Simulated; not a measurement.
# Cr2Si6Ce, PBE: a self-consistent calculation at fixed positions

Program: an electronic-structure code (development build), plane waves with its own PAW datasets. The cell is a known structure type with other elements put in, then strained and with its atoms displaced. It was generated, and needn't be a real material.

## Input

Lengths are in Å, energies in eV and positions fractional. Keys for the starting density, mixing and convergence are left out.

```yaml
crystal:
  lattice:
    - [0.015704, 0.044272, 3.602252]
    - [3.60871, -4.388707, 1.758374]
    - [3.940341, 4.662634, -1.725163]
  atoms:
    - { symbol: Cr, position: [0.108709, 0.85629, 0.16098] }
    - { symbol: Cr, position: [0.796119, 0.151247, 0.84615] }
    - { symbol: Si, position: [0.333793, 0.847914, 0.528679] }
    - { symbol: Si, position: [0.654899, 0.115354, 0.444366] }
    - { symbol: Si, position: [0.661114, 0.521559, 0.884606] }
    - { symbol: Si, position: [0.314066, 0.490975, 0.085184] }
    - { symbol: Si, position: [0.478159, 0.897877, 0.898895] }
    - { symbol: Si, position: [0.508779, 0.118774, 0.153492] }
    - { symbol: Ce, position: [0.970536, 0.49446, 0.486604] }
kpoints:
  mp_grid: { grid: [5, 3, 3], shift: [0.5, 0.5, 0.5] }
magnetization:
  spin_polarized: false
scf:
  occupations: { method: fermi_dirac }
  lower_state_search: "off"
hamiltonian:
  pseudopotentials: { kind: paw }
  xc: pbe
basis:
  ecutwfc: 420
```

## Result

- Free energy: -17136.9358 eV per cell, -1904.1040 eV per atom (its zero depends on the PAW datasets)
- Energy extrapolated to zero smearing: -17136.7873 eV per cell
- Valence electrons: 64
- k-points at the start of the run: 23
- Spin: not polarised

Electrons near each atom are the smooth valence density's integral over a sphere (radii in Å: Cr 1.40, Si 1.40, Ce 1.40). The spheres may overlap, only waves up to 11 Å⁻¹ are summed, and the values aren't ionic charges.

| Atom | Electrons |
|---|---|
| Cr 1 | 14.31 |
| Cr 2 | 14.01 |
| Si 3 | 3.96 |
| Si 4 | 4.32 |
| Si 5 | 4.41 |
| Si 6 | 4.38 |
| Si 7 | 4.79 |
| Si 8 | 5.14 |
| Ce 9 | 9.65 |

Long-wave Fourier components of the smooth valence density, as its integral over the cell times exp(-iG·r), in electrons:

| h k l | d, Å | Re | Im |
|---|---|---|---|
| 0 0 1 | 6.020 | 7.72 | -1.84 |
| 0 1 0 | 5.596 | 8.42 | -0.22 |
| 0 1 -1 | 4.537 | -1.10 | 0.61 |
| 0 1 1 | 3.767 | 22.1 | -1.12 |
| 1 0 0 | 3.376 | 10.1 | 4.13 |
| 1 1 -1 | 3.319 | 11.6 | 3.76 |
| 1 1 0 | 3.258 | 13.9 | 4.53 |
| 1 0 -1 | 3.240 | 12.8 | 5.28 |
| 0 0 2 | 3.010 | -0.43 | 1.63 |
| 0 1 -2 | 2.882 | -21.1 | 0.70 |
| 0 2 0 | 2.798 | 0.84 | 0.25 |
| 0 2 -1 | 2.738 | -17.4 | 0.56 |
| 1 0 1 | 2.718 | -11.6 | -2.83 |
| 1 1 -2 | 2.649 | -10.2 | -2.30 |

This state isn't known to be the ground state.
